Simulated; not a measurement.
# CdCuNa2S4, r2SCAN +U: a self-consistent calculation at fixed positions

Program: an electronic-structure code (development build), plane waves with its own PAW datasets. The cell is a known structure type with other elements put in, at an estimated volume. It was generated, and needn't be a real material.

## Input

Lengths are in Å, energies in eV and positions fractional. Keys for the starting density, mixing and convergence are left out.

```yaml
crystal:
  lattice:
    - [4.51002943, 4.57756883, 0.0]
    - [4.51002943, -4.57756883, 0.0]
    - [4.5169292, 0.0, -4.54381857]
  atoms:
    - { symbol: Cd, position: [0.0054, 0.9946, 0.5] }
    - { symbol: Cu, position: [0.25505, 0.74495, 0.0], spin: 0.58 }
    - { symbol: Na, position: [0.7966, 0.2034, 0.0] }
    - { symbol: Na, position: [0.5373, 0.4627, 0.5] }
    - { symbol: S, position: [0.6156, 0.8502, 0.9741] }
    - { symbol: S, position: [0.1498, 0.3844, 0.0259] }
    - { symbol: S, position: [0.3335, 0.0803, 0.5618] }
    - { symbol: S, position: [0.9197, 0.6665, 0.4382] }
kpoints:
  mp_grid: { grid: [4, 4, 4], shift: [0.5, 0.5, 0.0] }
magnetization:
  spin_polarized: true
scf:
  occupations: { method: fermi_dirac }
  lower_state_search: "off"
hamiltonian:
  pseudopotentials: { kind: paw }
  xc: r2scan
  hubbard:
    projectors: all-electron-ortho-atomic
    sites: [{ species: Cu, l: d, u: 1.83, j: 0.72 }]
basis:
  ecutwfc: 500
```

## Result

- Free energy: -21503.3080 eV per cell, -2687.9135 eV per atom (its zero depends on the PAW datasets)
- Valence electrons: 81
- Spin: collinear
- Total spin moment of the cell: about 1.7 μB

Electrons near each atom are the smooth valence density's integral over a sphere (radii in Å: Cd 1.40, Cu 1.40, Na 1.40, S 1.32). The spheres may overlap, only waves up to 11 Å⁻¹ are summed, and the values aren't ionic charges. The spin moments are the program's own, from other spheres that don't overlap.

| Atom | Electrons | Spin moment, μB |
|---|---|---|
| Cd 1 | 18.91 | 0.03 |
| Cu 2 | 18.60 | 0.39 |
| Na 3 | 8.28 | 0.01 |
| Na 4 | 8.40 | 0.00 |
| S 5 | 5.27 | 0.20 |
| S 6 | 5.27 | 0.20 |
| S 7 | 5.28 | 0.21 |
| S 8 | 5.28 | 0.21 |

Eigenvalues of the Hubbard occupation matrices (spin up; spin down):

- Cu 2 3d: 0.95 0.98 0.99 0.99 0.99; 0.81 0.88 0.90 0.99 0.99

Long-wave Fourier components of the smooth valence density, as its integral over the cell times exp(-iG·r), in electrons:

| h k l | d, Å | Re | Im |
|---|---|---|---|
| 0 1 1 | 5.249 | -8.86 | 13.3 |
| 1 0 1 | 5.249 | -8.86 | -13.3 |
| 0 1 0 | 5.244 | 12.2 | 10.8 |
| 1 0 0 | 5.244 | 12.2 | -10.8 |
| 1 -1 0 | 4.578 | 0.97 | 0.67 |
| 0 0 1 | 4.544 | 0.67 | 0.00 |
| 1 1 1 | 4.510 | 0.65 | 0.00 |
| 1 -1 1 | 3.225 | -40.0 | 20.1 |
| 1 -1 -1 | 3.225 | -40.0 | 20.1 |
| 0 2 1 | 3.213 | -41.2 | 2.49 |
| 2 0 1 | 3.213 | -41.2 | -2.49 |
| 1 1 2 | 3.203 | 31.8 | 0.00 |
| 1 1 0 | 3.199 | 31.8 | 0.00 |
| 1 -2 -1 | 2.755 | -11.0 | 5.45 |

This state isn't known to be the ground state.
